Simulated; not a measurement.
# Fe2CrAl, a composed functional: a self-consistent calculation at fixed positions

Program: an electronic-structure code (development build), plane waves with its own PAW datasets. The cell is a known structure type with other elements put in, then strained and with its atoms displaced. It was generated, and needn't be a real material.

## Input

Lengths are in Å, energies in eV and positions fractional. Keys for the starting density, mixing and convergence are left out.

```yaml
crystal:
  lattice:
    - [-0.003274, 2.877295, 2.870986]
    - [2.871917, -0.000841, 2.868553]
    - [2.872646, 2.875591, -0.00157]
  atoms:
    - { symbol: Fe, position: [0.25935, 0.255378, 0.307387], spin: 4.0 }
    - { symbol: Fe, position: [0.833119, 0.737517, 0.686614], spin: -4.0 }
    - { symbol: Cr, position: [0.991264, 0.968458, 0.051209], spin: 3.0 }
    - { symbol: Al, position: [0.477119, 0.488064, 0.528734] }
kpoints:
  mp_grid: { grid: [5, 5, 5], shift: [0, 0, 0] }
magnetization:
  spin_polarized: true
scf:
  occupations: { method: gaussian, width: 0.0787 }
hamiltonian:
  pseudopotentials: { kind: paw }
  xc:
    exchange: pbe
    correlation: pbe
    exx: { coeff: 0.154, omega: 0.158 }
basis:
  ecutwfc: 420
```

## Result

- Free energy: -12871.9290 eV per cell, -3217.9822 eV per atom (its zero depends on the PAW datasets)
- Energy extrapolated to zero smearing: -12871.9273 eV per cell
- Valence electrons: 49
- k-points at the start of the run: 63
- Spin: collinear
- Total spin moment of the cell: about -2.1 μB

Electrons near each atom are the smooth valence density's integral over a sphere (radii in Å: Fe 1.40, Cr 1.40, Al 1.40). The spheres may overlap, only waves up to 11 Å⁻¹ are summed, and the values aren't ionic charges. The spin moments are the program's own, from other spheres that don't overlap.

| Atom | Electrons | Spin moment, μB |
|---|---|---|
| Fe 1 | 16.14 | -2.42 |
| Fe 2 | 16.34 | -2.10 |
| Cr 3 | 13.91 | 2.15 |
| Al 4 | 2.93 | 0.01 |

Long-wave Fourier components of the smooth valence density, as the integral over the cell of the density times exp(-iG·r), in electrons:

| h k l | d, Å | Re | Im |
|---|---|---|---|
| 1 0 0 | 3.321 | 14.6 | -1.19 |
| 0 0 1 | 3.319 | -0.36 | -3.17 |
| 0 1 0 | 3.317 | 7.62 | 1.92 |
| 1 1 1 | 3.316 | 14.0 | -1.98 |
| 1 0 1 | 2.877 | -12.0 | 3.55 |
| 0 1 1 | 2.874 | -10.7 | -2.03 |
| 1 1 0 | 2.871 | -11.9 | 8.32 |
| 1 -1 0 | 2.034 | 22.0 | -5.96 |
| 1 0 -1 | 2.032 | 19.2 | -1.78 |
| 2 1 1 | 2.032 | 21.1 | -8.83 |
| 1 1 2 | 2.032 | 19.8 | -5.72 |
| 0 1 -1 | 2.032 | 21.8 | 3.32 |
| 1 2 1 | 2.030 | 22.4 | -2.83 |
| 2 0 1 | 1.735 | 4.62 | -0.50 |

This state isn't known to be the ground state.
